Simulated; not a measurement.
# Gd4Mg8, PBE: a self-consistent calculation at fixed positions

Program: an electronic-structure code (development build), plane waves with its own PAW datasets. The cell matches entry 1522432 of the Crystallography Open Database, at 1.012 times its volume per atom.

## Input

Lengths are in Å, energies in eV and positions fractional. Keys for the starting density, mixing and convergence are left out.

```yaml
crystal:
  lattice:
    - [4.30437666, 4.30437666, 8.60875332]
    - [-4.30437666, 4.30437666, 0.0]
    - [4.30437666, 4.30437666, 0.0]
  atoms:
    - { symbol: Gd, position: [0.0, 0.0, 0.0] }
    - { symbol: Gd, position: [0.5, 0.5, 0.0] }
    - { symbol: Gd, position: [0.25, 0.0, 0.25] }
    - { symbol: Gd, position: [0.75, 0.5, 0.25] }
    - { symbol: Mg, position: [0.125, 0.5, 0.625] }
    - { symbol: Mg, position: [0.625, 0.0, 0.625] }
    - { symbol: Mg, position: [0.375, 0.75, 0.625] }
    - { symbol: Mg, position: [0.875, 0.25, 0.625] }
    - { symbol: Mg, position: [0.125, 0.5, 0.125] }
    - { symbol: Mg, position: [0.625, 0.0, 0.125] }
    - { symbol: Mg, position: [0.375, 0.25, 0.625] }
    - { symbol: Mg, position: [0.875, 0.75, 0.625] }
kpoints:
  mp_grid: { grid: [2, 3, 4], shift: [0.5, 0.5, 0.0] }
magnetization:
  spin_polarized: true
scf:
  occupations: { method: fermi_dirac, width: 0.0347 }
hamiltonian:
  pseudopotentials: { kind: paw }
  xc: pbe
basis:
  ecutwfc: 420
```

## Result

- Free energy: -52720.5508 eV per cell, -4393.3792 eV per atom (its zero depends on the PAW datasets)
- Energy extrapolated to zero smearing: -52720.5300 eV per cell
- Valence electrons: 152
- k-points at the start of the run: 12 (the crystal's symmetry wasn't imposed)
- Spin: collinear
- Total spin moment of the cell: about 0.0 μB

Electrons near each atom are the smooth valence density's integral over a sphere (radii in Å: Gd 1.40, Mg 1.40). The spheres may overlap, only waves up to 11 Å⁻¹ are summed, and the values aren't ionic charges. The spin moments are the program's own, from other spheres that don't overlap.

| Atom | Electrons | Spin moment, μB |
|---|---|---|
| Gd 1 | 15.63 | 7.25 |
| Gd 2 | 15.63 | -7.25 |
| Gd 3 | 15.63 | -7.25 |
| Gd 4 | 15.63 | 7.25 |
| Mg 5 | 8.95 | 0.00 |
| Mg 6 | 8.95 | 0.00 |
| Mg 7 | 8.95 | 0.00 |
| Mg 8 | 8.95 | 0.00 |
| Mg 9 | 8.95 | 0.00 |
| Mg 10 | 8.95 | 0.00 |
| Mg 11 | 8.95 | 0.00 |
| Mg 12 | 8.95 | 0.00 |

Long-wave Fourier components of the smooth valence density, as its integral over the cell times exp(-iG·r), in electrons:

| h k l | d, Å | Re | Im |
|---|---|---|---|
| 0 0 1 | 4.970 | 4.21 | -4.21 |
| 1 1 0 | 4.970 | 4.21 | -4.21 |
| 1 -1 0 | 4.970 | 4.21 | -4.21 |
| 2 0 1 | 4.970 | 4.21 | 4.21 |
| 2 0 0 | 4.304 | 0.00 | 0.10 |
| 0 2 0 | 3.044 | 41.7 | 0.00 |
| 1 1 -1 | 3.044 | 41.8 | 0.00 |
| 1 -1 -1 | 3.044 | 41.8 | 0.00 |
| 2 0 2 | 3.044 | 41.9 | 0.00 |
| 3 1 1 | 3.044 | 41.8 | 0.00 |
| 3 -1 1 | 3.044 | 41.8 | 0.00 |
| 0 2 1 | 2.596 | 36.8 | -36.8 |
| 0 2 -1 | 2.596 | 36.8 | 36.8 |
| 1 1 2 | 2.596 | 36.9 | 36.9 |

This state isn't known to be the ground state.
